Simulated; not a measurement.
# Sb2O6Hg, a composed functional: a self-consistent calculation at fixed positions

Program: an electronic-structure code (development build), plane waves with its own PAW datasets. The cell is a known structure type with other elements put in, at an estimated volume. It was generated, and needn't be a real material.

## Input

Lengths are in Å, energies in eV and positions fractional. Keys for the starting density, mixing and convergence are left out.

```yaml
crystal:
  lattice:
    - [2.631153, 4.557289, 0.0]
    - [-2.631153, 4.557289, 0.0]
    - [0.0, 0.0, 5.338788]
  atoms:
    - { symbol: Sb, position: [0.6667, 0.6666, 0.5] }
    - { symbol: O, position: [0.38, 0.62, 0.29] }
    - { symbol: O, position: [0.0, 0.38, 0.29] }
    - { symbol: O, position: [0.62, 0.0, 0.29] }
    - { symbol: O, position: [0.0, 0.62, 0.71] }
    - { symbol: O, position: [0.62, 0.38, 0.71] }
    - { symbol: O, position: [0.38, 0.0, 0.71] }
    - { symbol: Hg, position: [0.0, 0.0, 0.0] }
    - { symbol: Sb, position: [0.3333, 0.3334, 0.5] }
kpoints:
  mp_grid: { grid: [4, 4, 4], shift: [0.0, 0.0, 0.5] }
magnetization:
  spin_polarized: false
scf:
  occupations: { method: fermi_dirac }
  lower_state_search: "off"
hamiltonian:
  pseudopotentials: { kind: paw }
  xc: { exchange: b88, correlation: none }
basis:
  ecutwfc: 420
```

## Result

- Free energy: -29941.8302 eV per cell, -3326.8700 eV per atom (its zero depends on the PAW datasets)
- Energy extrapolated to zero smearing: -29941.8296 eV per cell
- Valence electrons: 86
- k-points at the start of the run: 20
- Spin: not polarised

Electrons near each atom are the smooth valence density's integral over a sphere (radii in Å: Sb 1.40, O 0.95, Hg 1.40). The spheres may overlap, only waves up to 11 Å⁻¹ are summed, and the values aren't ionic charges.

| Atom | Electrons |
|---|---|
| Sb 1 | 13.95 |
| O 2 | 5.74 |
| O 3 | 5.74 |
| O 4 | 5.74 |
| O 5 | 5.74 |
| O 6 | 5.74 |
| O 7 | 5.74 |
| Hg 8 | 18.18 |
| Sb 9 | 13.95 |

Long-wave Fourier components of the smooth valence density, as its integral over the cell times exp(-iG·r), in electrons:

| h k l | d, Å | Re | Im |
|---|---|---|---|
| 0 0 1 | 5.339 | -15.4 | 0.00 |
| 0 1 0 | 4.557 | -0.25 | 0.00 |
| 1 1 0 | 4.557 | -0.24 | 0.00 |
| 1 0 0 | 4.557 | -0.24 | 0.00 |
| 0 1 1 | 3.466 | 24.5 | 0.00 |
| 0 1 -1 | 3.466 | 24.5 | 0.00 |
| 1 1 1 | 3.466 | 24.5 | 0.00 |
| 1 1 -1 | 3.466 | 24.5 | 0.00 |
| 1 0 1 | 3.466 | 24.5 | 0.00 |
| 1 0 -1 | 3.466 | 24.5 | 0.00 |
| 0 0 2 | 2.669 | 5.55 | 0.00 |
| 1 2 0 | 2.631 | 15.3 | 0.00 |
| 1 -1 0 | 2.631 | 15.3 | 0.00 |
| 2 1 0 | 2.631 | 15.3 | 0.00 |

This state isn't known to be the ground state.
